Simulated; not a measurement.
# Cs2Gd2Zn2Se6, r2SCAN: a self-consistent calculation at fixed positions

Program: an electronic-structure code (development build), plane waves with its own PAW datasets. The cell is strained, with displaced atoms. It was generated, and needn't be a real material.

## Input

Lengths are in Å, energies in eV and positions fractional. Keys for the starting density, mixing and convergence are left out.

```yaml
crystal:
  lattice:
    - [4.256341, -0.009759, -0.011849]
    - [2.146625, -8.054364, 0.035883]
    - [0.031293, 0.05839, -11.411488]
  atoms:
    - { symbol: Cs, position: [0.730379, 0.522964, 0.759826] }
    - { symbol: Cs, position: [0.258719, 0.48095, 0.240667] }
    - { symbol: Gd, position: [0.979165, 0.992701, 0.995618] }
    - { symbol: Gd, position: [0.985838, 0.996253, 0.496775] }
    - { symbol: Zn, position: [0.500008, 0.079594, 0.742187] }
    - { symbol: Zn, position: [0.577085, 0.915179, 0.264407] }
    - { symbol: Se, position: [0.334233, 0.252412, 0.945144] }
    - { symbol: Se, position: [0.622286, 0.751944, 0.449255] }
    - { symbol: Se, position: [0.572846, 0.774513, 0.062933] }
    - { symbol: Se, position: [0.386109, 0.251595, 0.567778] }
    - { symbol: Se, position: [0.025761, 0.873838, 0.759832] }
    - { symbol: Se, position: [0.937541, 0.114248, 0.247292] }
kpoints:
  mp_grid: { grid: [5, 3, 2], shift: [0.0, 0.0, 0.5] }
magnetization:
  spin_polarized: false
scf:
  occupations: { method: fermi_dirac, width: 0.0162 }
  lower_state_search: standard
hamiltonian:
  pseudopotentials: { kind: paw }
  xc: r2scan
basis:
  ecutwfc: 500
```

## Result

- Free energy: -69586.2358 eV per cell, -5798.8530 eV per atom (its zero depends on the PAW datasets)
- Energy extrapolated to zero smearing: -69586.2350 eV per cell
- Valence electrons: 174
- k-points at the start of the run: 15
- Spin: not polarised

Electrons near each atom are the smooth valence density's integral over a sphere (radii in Å: Cs 1.40, Gd 1.40, Zn 1.40, Se 1.40). The spheres may overlap, only waves up to 11 Å⁻¹ are summed, and the values aren't ionic charges.

| Atom | Electrons |
|---|---|
| Cs 1 | 6.69 |
| Cs 2 | 6.69 |
| Gd 3 | 15.70 |
| Gd 4 | 15.67 |
| Zn 5 | 11.13 |
| Zn 6 | 11.13 |
| Se 7 | 14.98 |
| Se 8 | 15.06 |
| Se 9 | 15.08 |
| Se 10 | 15.04 |
| Se 11 | 15.10 |
| Se 12 | 15.06 |

Long-wave Fourier components of the smooth valence density, as its integral over the cell times exp(-iG·r), in electrons:

| h k l | d, Å | Re | Im |
|---|---|---|---|
| 0 0 1 | 11.411 | 0.67 | 0.96 |
| 0 1 0 | 8.049 | 61.4 | 2.25 |
| 0 1 -1 | 6.610 | -9.60 | 1.12 |
| 0 1 1 | 6.546 | 10.6 | -1.93 |
| 0 0 2 | 5.705 | 9.90 | 0.30 |
| 0 1 -2 | 4.678 | 5.92 | -0.55 |
| 0 1 2 | 4.632 | -0.61 | 2.24 |
| 1 1 0 | 4.120 | -6.22 | 8.17 |
| 1 0 0 | 4.110 | -5.82 | 5.28 |
| 0 2 0 | 4.025 | -4.72 | 6.85 |
| 1 1 1 | 3.878 | -19.5 | -4.51 |
| 1 0 1 | 3.877 | 17.2 | -5.21 |
| 1 1 -1 | 3.871 | 21.4 | -0.79 |
| 1 0 -1 | 3.857 | -11.3 | -6.40 |

This state isn't known to be the ground state.
